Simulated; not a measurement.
# H2Y2CNb2Se4, a composed functional: a self-consistent calculation at fixed positions

Program: an electronic-structure code (development build), plane waves with its own PAW datasets. The cell is a stack of two films. It was generated, and needn't be a real material.

## Input

Lengths are in Å, energies in eV and positions fractional. Keys for the starting density, mixing and convergence are left out.

```yaml
crystal:
  lattice:
    - [3.568466, -0.003406, 0.033452]
    - [1.775643, 3.124489, 0.003062]
    - [0.275785, -0.129434, 29.847873]
  atoms:
    - { symbol: H, position: [0.671152, 0.15834, 0.023254] }
    - { symbol: H, position: [0.027239, 0.456683, 0.193207] }
    - { symbol: "Y", position: [0.708338, 0.133419, 0.157882] }
    - { symbol: "Y", position: [0.007186, 0.462808, 0.064234] }
    - { symbol: C, position: [0.3412, 0.798631, 0.108892] }
    - { symbol: Nb, position: [0.321011, 0.202835, 0.417253] }
    - { symbol: Nb, position: [0.817593, 0.700775, 0.796764] }
    - { symbol: Se, position: [0.670683, 0.562365, 0.49082] }
    - { symbol: Se, position: [0.16076, 0.050322, 0.874126] }
    - { symbol: Se, position: [0.63976, 0.564112, 0.345392] }
    - { symbol: Se, position: [0.162604, 0.053358, 0.726954] }
kpoints:
  mp_grid: { grid: [6, 6, 1], shift: [0.0, 0.5, 0.0] }
magnetization:
  spin_polarized: false
scf:
  occupations: { method: fermi_dirac }
  lower_state_search: "off"
hamiltonian:
  pseudopotentials: { kind: paw }
  xc: { exchange: r2scan, correlation: pbe }
basis:
  ecutwfc: 500
```

## Result

- Free energy: -39041.5944 eV per cell, -3549.2359 eV per atom (its zero depends on the PAW datasets)
- Energy extrapolated to zero smearing: -39041.4562 eV per cell
- Valence electrons: 118
- k-points at the start of the run: 18
- Spin: not polarised

Electrons near each atom are the smooth valence density's integral over a sphere (radii in Å: H 0.66, Y 1.40, C 1.06, Nb 1.40, Se 1.40). The spheres may overlap, only waves up to 11 Å⁻¹ are summed, and the values aren't ionic charges.

| Atom | Electrons |
|---|---|
| H 1 | 0.65 |
| H 2 | 0.68 |
| Y 3 | 8.86 |
| Y 4 | 8.89 |
| C 5 | 3.74 |
| Nb 6 | 10.73 |
| Nb 7 | 10.74 |
| Se 8 | 14.76 |
| Se 9 | 14.71 |
| Se 10 | 14.80 |
| Se 11 | 14.81 |

Long-wave Fourier components of the smooth valence density, as its integral over the cell times exp(-iG·r), in electrons:

| h k l | d, Å | Re | Im |
|---|---|---|---|
| 0 0 1 | 29.843 | -3.05 | 1.97 |
| 0 0 2 | 14.922 | -5.35 | 23.4 |
| 0 0 3 | 9.948 | -22.3 | -43.6 |
| 0 0 4 | 7.461 | -9.55 | -3.06 |
| 0 0 5 | 5.969 | -19.2 | 7.32 |
| 0 0 6 | 4.974 | 9.39 | -16.7 |
| 0 0 7 | 4.263 | -3.68 | -23.6 |
| 0 0 8 | 3.730 | 14.0 | 12.7 |
| 0 0 9 | 3.316 | -8.20 | -0.17 |
| 0 1 0 | 3.126 | -0.77 | -2.30 |
| 0 1 -1 | 3.112 | 19.7 | -26.3 |
| 0 1 1 | 3.106 | 15.2 | 19.9 |
| 1 0 0 | 3.104 | 2.19 | 2.88 |
| 1 1 0 | 3.094 | -5.36 | -39.2 |

This state isn't known to be the ground state.
